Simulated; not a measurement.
# Tl2CdMg, PBE: a self-consistent calculation at fixed positions

Program: an electronic-structure code (development build), plane waves with its own PAW datasets. The cell is a known structure type with other elements put in, then strained and with its atoms displaced. It was generated, and needn't be a real material.

## Input

Lengths are in Å, energies in eV and positions fractional. Keys for the starting density, mixing and convergence are left out.

```yaml
crystal:
  lattice:
    - [-0.059146, 3.571107, 3.600949]
    - [3.475937, -0.000877, 3.54268]
    - [3.496757, 3.533657, -0.021697]
  atoms:
    - { symbol: Tl, position: [0.251309, 0.254756, 0.240564] }
    - { symbol: Tl, position: [0.761221, 0.745932, 0.748848] }
    - { symbol: Cd, position: [0.991194, 0.997095, 0.006545] }
    - { symbol: Mg, position: [0.500878, 0.491676, 0.506196] }
kpoints:
  mp_grid: { grid: [4, 5, 5], shift: [0.5, 0.5, 0.0] }
magnetization:
  spin_polarized: false
scf:
  occupations: { method: fermi_dirac }
  lower_state_search: "off"
hamiltonian:
  pseudopotentials: { kind: paw }
  xc: pbe
basis:
  ecutwfc: 420
```

## Result

- Free energy: -33066.0769 eV per cell, -8266.5192 eV per atom (its zero depends on the PAW datasets)
- Energy extrapolated to zero smearing: -33066.0516 eV per cell
- Valence electrons: 56
- k-points at the start of the run: 50
- Spin: not polarised

Electrons near each atom are the smooth valence density's integral over a sphere (radii in Å: Tl 1.40, Cd 1.40, Mg 1.40). The spheres may overlap, only waves up to 11 Å⁻¹ are summed, and the values aren't ionic charges.

| Atom | Electrons |
|---|---|
| Tl 1 | 11.40 |
| Tl 2 | 11.40 |
| Cd 3 | 18.75 |
| Mg 4 | 8.87 |

Long-wave Fourier components of the smooth valence density, as its integral over the cell times exp(-iG·r), in electrons:

| h k l | d, Å | Re | Im |
|---|---|---|---|
| 1 0 0 | 4.159 | 8.52 | 0.90 |
| 0 0 1 | 4.101 | 8.38 | -0.32 |
| 0 1 0 | 4.069 | 7.41 | -0.13 |
| 1 1 1 | 4.067 | 7.35 | 0.46 |
| 1 1 0 | 3.582 | 6.12 | 2.14 |
| 1 0 1 | 3.553 | 6.18 | -0.03 |
| 0 1 1 | 3.515 | 6.20 | -0.74 |
| 1 0 -1 | 2.538 | 29.4 | 0.55 |
| 2 1 1 | 2.535 | 29.4 | 0.53 |
| 1 -1 0 | 2.512 | 29.2 | -0.35 |
| 0 1 -1 | 2.510 | 29.1 | 0.90 |
| 1 1 2 | 2.486 | 28.9 | -0.03 |
| 1 2 1 | 2.481 | 28.8 | 0.86 |
| 2 1 0 | 2.176 | 3.77 | 1.08 |

This state isn't known to be the ground state.
